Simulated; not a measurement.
# Co2Cl4, r2SCAN: a self-consistent calculation at fixed positions

Program: an electronic-structure code (development build), plane waves with its own PAW datasets. The cell is a known structure type with other elements put in, at an estimated volume. It was generated, and needn't be a real material.

## Input

Lengths are in Å, energies in eV and positions fractional. Keys for the starting density, mixing and convergence are left out.

```yaml
crystal:
  lattice:
    - [5.86263225, 0.0, 0.0]
    - [0.0, 5.86263225, 0.0]
    - [0.0, 0.0, 3.85381114]
  atoms:
    - { symbol: Co, position: [0.0, 0.0, 0.0], spin: 3.0 }
    - { symbol: Co, position: [0.5, 0.5, 0.5], spin: -3.0 }
    - { symbol: Cl, position: [0.304, 0.304, 0.0] }
    - { symbol: Cl, position: [0.696, 0.696, 0.0] }
    - { symbol: Cl, position: [0.804, 0.196, 0.5] }
    - { symbol: Cl, position: [0.196, 0.804, 0.5] }
kpoints:
  mp_grid: { grid: [3, 3, 5], shift: [0.5, 0.5, 0.0] }
magnetization:
  spin_polarized: true
scf:
  occupations: { method: fermi_dirac, width: 0.0447 }
hamiltonian:
  pseudopotentials: { kind: paw }
  xc: r2scan
basis:
  ecutwfc: 500
```

## Result

- Free energy: -14602.8101 eV per cell, -2433.8017 eV per atom (its zero depends on the PAW datasets)
- Energy extrapolated to zero smearing: -14602.8101 eV per cell
- Valence electrons: 62
- k-points at the start of the run: 12
- Spin: collinear
- Total spin moment of the cell: about 0.0 μB

Electrons near each atom are the smooth valence density's integral over a sphere (radii in Å: Co 1.39, Cl 1.28). The spheres may overlap, only waves up to 11 Å⁻¹ are summed, and the values aren't ionic charges. The spin moments are the program's own, from other spheres that don't overlap.

| Atom | Electrons | Spin moment, μB |
|---|---|---|
| Co 1 | 15.85 | 2.63 |
| Co 2 | 15.85 | -2.63 |
| Cl 3 | 6.24 | -0.03 |
| Cl 4 | 6.24 | -0.03 |
| Cl 5 | 6.24 | 0.03 |
| Cl 6 | 6.24 | 0.03 |

Long-wave Fourier components of the smooth valence density, as its integral over the cell times exp(-iG·r), in electrons:

| h k l | d, Å | Re | Im |
|---|---|---|---|
| 1 1 0 | 4.146 | 30.1 | 0.00 |
| 1 -1 0 | 4.146 | 30.1 | 0.00 |
| 0 1 1 | 3.220 | 20.4 | 0.00 |
| 0 1 -1 | 3.220 | 20.4 | 0.00 |
| 1 0 1 | 3.220 | 20.4 | 0.00 |
| 1 0 -1 | 3.220 | 20.4 | 0.00 |
| 0 2 0 | 2.931 | 14.1 | 0.00 |
| 2 0 0 | 2.931 | 14.1 | 0.00 |
| 1 1 1 | 2.822 | -11.3 | 0.00 |
| 1 1 -1 | 2.822 | -11.3 | 0.00 |
| 1 -1 1 | 2.822 | 11.3 | 0.00 |
| 1 -1 -1 | 2.822 | 11.3 | 0.00 |
| 1 2 0 | 2.622 | 6.68 | 0.00 |
| 1 -2 0 | 2.622 | -6.68 | 0.00 |

This state isn't known to be the ground state.
